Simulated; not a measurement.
# Pt8Se16S, r2SCAN: a self-consistent calculation at fixed positions

Program: an electronic-structure code (development build), plane waves with its own PAW datasets. The cell is a crystal's, with a point defect. It was generated, and needn't be a real material.

## Input

Lengths are in Å, energies in eV and positions fractional. Keys for the starting density, mixing and convergence are left out.

```yaml
crystal:
  lattice:
    - [7.734137, -0.007904, -0.171838]
    - [-3.873914, 6.491514, 0.20193]
    - [-0.243884, 0.190122, 10.955703]
  atoms:
    - { symbol: Pt, position: [0.005308, 0.012277, 0.986865] }
    - { symbol: Pt, position: [0.011585, 0.026733, 0.516396] }
    - { symbol: Pt, position: [0.992913, 0.507621, 0.005136] }
    - { symbol: Pt, position: [0.984451, 0.479757, 0.489739] }
    - { symbol: Pt, position: [0.513364, 0.031441, 0.986435] }
    - { symbol: Pt, position: [0.486049, 0.006324, 0.506344] }
    - { symbol: Pt, position: [0.521632, 0.529721, 0.004872] }
    - { symbol: Pt, position: [0.504854, 0.49474, 0.49294] }
    - { symbol: Se, position: [0.17366, 0.363598, 0.126978] }
    - { symbol: Se, position: [0.183724, 0.366407, 0.629811] }
    - { symbol: Se, position: [0.167185, 0.825847, 0.117727] }
    - { symbol: Se, position: [0.151395, 0.825109, 0.622271] }
    - { symbol: Se, position: [0.667986, 0.336218, 0.117159] }
    - { symbol: Se, position: [0.665283, 0.296589, 0.620539] }
    - { symbol: Se, position: [0.655872, 0.831896, 0.11956] }
    - { symbol: Se, position: [0.663255, 0.843443, 0.623958] }
    - { symbol: Se, position: [0.346279, 0.172052, 0.385845] }
    - { symbol: Se, position: [0.311562, 0.141724, 0.86768] }
    - { symbol: Se, position: [0.318788, 0.675661, 0.377652] }
    - { symbol: Se, position: [0.331011, 0.67934, 0.882167] }
    - { symbol: Se, position: [0.82455, 0.170644, 0.386877] }
    - { symbol: Se, position: [0.841374, 0.170422, 0.883138] }
    - { symbol: Se, position: [0.829232, 0.65159, 0.369636] }
    - { symbol: Se, position: [0.834628, 0.687243, 0.862199] }
    - { symbol: S, position: [0.505096, 0.551116, 0.267516] }
kpoints:
  mp_grid: { grid: [3, 3, 2], shift: [0.0, 0.0, 0.0] }
magnetization:
  spin_polarized: false
scf:
  occupations: { method: gaussian, width: 0.2734 }
  lower_state_search: "off"
hamiltonian:
  pseudopotentials: { kind: paw }
  xc: r2scan
basis:
  ecutwfc: 500
```

## Result

- Free energy: -188853.6909 eV per cell, -7554.1476 eV per atom (its zero depends on the PAW datasets)
- Energy extrapolated to zero smearing: -188853.5002 eV per cell
- Valence electrons: 406
- k-points at the start of the run: 10
- Spin: not polarised

Electrons near each atom are the smooth valence density's integral over a sphere (radii in Å: Pt 1.40, Se 1.40, S 1.32). The spheres may overlap, only waves up to 11 Å⁻¹ are summed, and the values aren't ionic charges.

| Atom | Electrons |
|---|---|
| Pt 1 | 17.03 |
| Pt 2 | 16.94 |
| Pt 3 | 17.08 |
| Pt 4 | 17.18 |
| Pt 5 | 17.10 |
| Pt 6 | 17.27 |
| Pt 7 | 17.02 |
| Pt 8 | 17.03 |
| Se 9 | 14.96 |
| Se 10 | 14.94 |
| Se 11 | 14.98 |
| Se 12 | 14.96 |
| Se 13 | 15.11 |
| Se 14 | 15.12 |
| Se 15 | 15.14 |
| Se 16 | 14.94 |
| Se 17 | 15.19 |
| Se 18 | 15.02 |
| Se 19 | 15.02 |
| Se 20 | 14.94 |
| Se 21 | 15.14 |
| Se 22 | 15.13 |
| Se 23 | 15.02 |
| Se 24 | 14.91 |
| S 25 | 5.40 |

Long-wave Fourier components of the smooth valence density, as its integral over the cell times exp(-iG·r), in electrons:

| h k l | d, Å | Re | Im |
|---|---|---|---|
| 0 0 1 | 10.943 | -1.26 | -0.37 |
| 1 -1 0 | 6.642 | -6.49 | 0.69 |
| 1 0 0 | 6.636 | -4.85 | 1.50 |
| 0 1 0 | 6.485 | -4.11 | -0.81 |
| 1 -1 -1 | 5.825 | 2.91 | 1.72 |
| 1 0 -1 | 5.726 | 1.22 | -5.65 |
| 0 1 1 | 5.667 | 2.58 | 28.3 |
| 1 0 1 | 5.624 | 4.27 | 10.1 |
| 1 -1 1 | 5.541 | 2.69 | 1.71 |
| 0 1 -1 | 5.495 | -1.05 | -9.34 |
| 0 0 2 | 5.471 | 123 | 2.62 |
| 1 -1 -2 | 4.344 | -15.8 | -2.46 |
| 1 0 -2 | 4.264 | 1.76 | 2.29 |
| 0 1 2 | 4.256 | 7.24 | -6.51 |

This state isn't known to be the ground state.
